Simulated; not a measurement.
# Ni6Zr2, PBE with spin-orbit coupling: a self-consistent calculation at fixed positions

Program: an electronic-structure code (development build), plane waves with its own PAW datasets. The cell is strained, with displaced atoms. It was generated, and needn't be a real material.

## Input

Lengths are in Å, energies in eV and positions fractional. Keys for the starting density, mixing and convergence are left out.

```yaml
crystal:
  lattice:
    - [5.321408, -0.015206, 0.022871]
    - [-2.673873, 4.665983, 0.022855]
    - [0.018551, 0.032118, 4.33795]
  atoms:
    - { symbol: Ni, position: [0.81984, 0.681184, 0.234192], spin: 2, spin_axis: [0.00428, 0.0074, 0.99996] }
    - { symbol: Ni, position: [0.108981, 0.82575, 0.778522], spin: 2, spin_axis: [0.00428, 0.0074, 0.99996] }
    - { symbol: Ni, position: [0.283934, 0.112515, 0.25946], spin: 2, spin_axis: [0.00428, 0.0074, 0.99996] }
    - { symbol: Ni, position: [0.195317, 0.342197, 0.699293], spin: 2, spin_axis: [0.00428, 0.0074, 0.99996] }
    - { symbol: Ni, position: [0.81977, 0.126033, 0.290926], spin: 2, spin_axis: [0.00428, 0.0074, 0.99996] }
    - { symbol: Ni, position: [0.714324, 0.884971, 0.772893], spin: 2, spin_axis: [0.00428, 0.0074, 0.99996] }
    - { symbol: Zr, position: [0.306239, 0.648836, 0.252612] }
    - { symbol: Zr, position: [0.664233, 0.37712, 0.751854] }
kpoints:
  mp_grid: { grid: [4, 4, 4], shift: [0.0, 0.5, 0.0] }
magnetization:
  noncollinear: true
  spin_orbit: true
scf:
  occupations: { method: fermi_dirac }
hamiltonian:
  pseudopotentials: { kind: paw_fr }
  xc: pbe
basis:
  ecutwfc: 420
```

## Result

- Free energy: -43412.0178 eV per cell, -5426.5022 eV per atom (its zero depends on the PAW datasets)
- Energy extrapolated to zero smearing: -43411.9683 eV per cell
- Valence electrons: 132
- k-points at the start of the run: 64
- Spin: spinor wavefunctions, with every site's spin moment under 0.01 μB

Electrons near each atom are the smooth valence density's integral over a sphere (radii in Å: Ni 1.38, Zr 1.40). The spheres may overlap, only waves up to 11 Å⁻¹ are summed, and the values aren't ionic charges.

| Atom | Electrons |
|---|---|
| Ni 1 | 17.98 |
| Ni 2 | 17.97 |
| Ni 3 | 17.81 |
| Ni 4 | 17.95 |
| Ni 5 | 17.81 |
| Ni 6 | 17.90 |
| Zr 7 | 10.24 |
| Zr 8 | 10.27 |

Long-wave Fourier components of the smooth valence density, as its integral over the cell times exp(-iG·r), in electrons:

| h k l | d, Å | Re | Im |
|---|---|---|---|
| 0 1 0 | 4.658 | 15.7 | 5.08 |
| 1 -1 0 | 4.632 | 19.4 | -1.37 |
| 1 0 0 | 4.609 | 16.8 | 3.03 |
| 0 0 1 | 4.338 | -3.27 | -0.58 |
| 0 1 1 | 3.198 | -5.53 | 5.78 |
| 1 0 1 | 3.182 | 6.86 | 5.86 |
| 1 -1 1 | 3.166 | -8.60 | -5.11 |
| 1 -1 -1 | 3.166 | 7.74 | -10.9 |
| 0 1 -1 | 3.151 | 8.29 | 17.1 |
| 1 0 -1 | 3.136 | -8.38 | 1.21 |
| 1 -2 0 | 2.689 | -15.8 | 1.67 |
| 1 1 0 | 2.675 | -12.2 | 12.3 |
| 2 -1 0 | 2.661 | -13.0 | -4.89 |
| 0 2 0 | 2.329 | -17.1 | -0.13 |

This state isn't known to be the ground state.
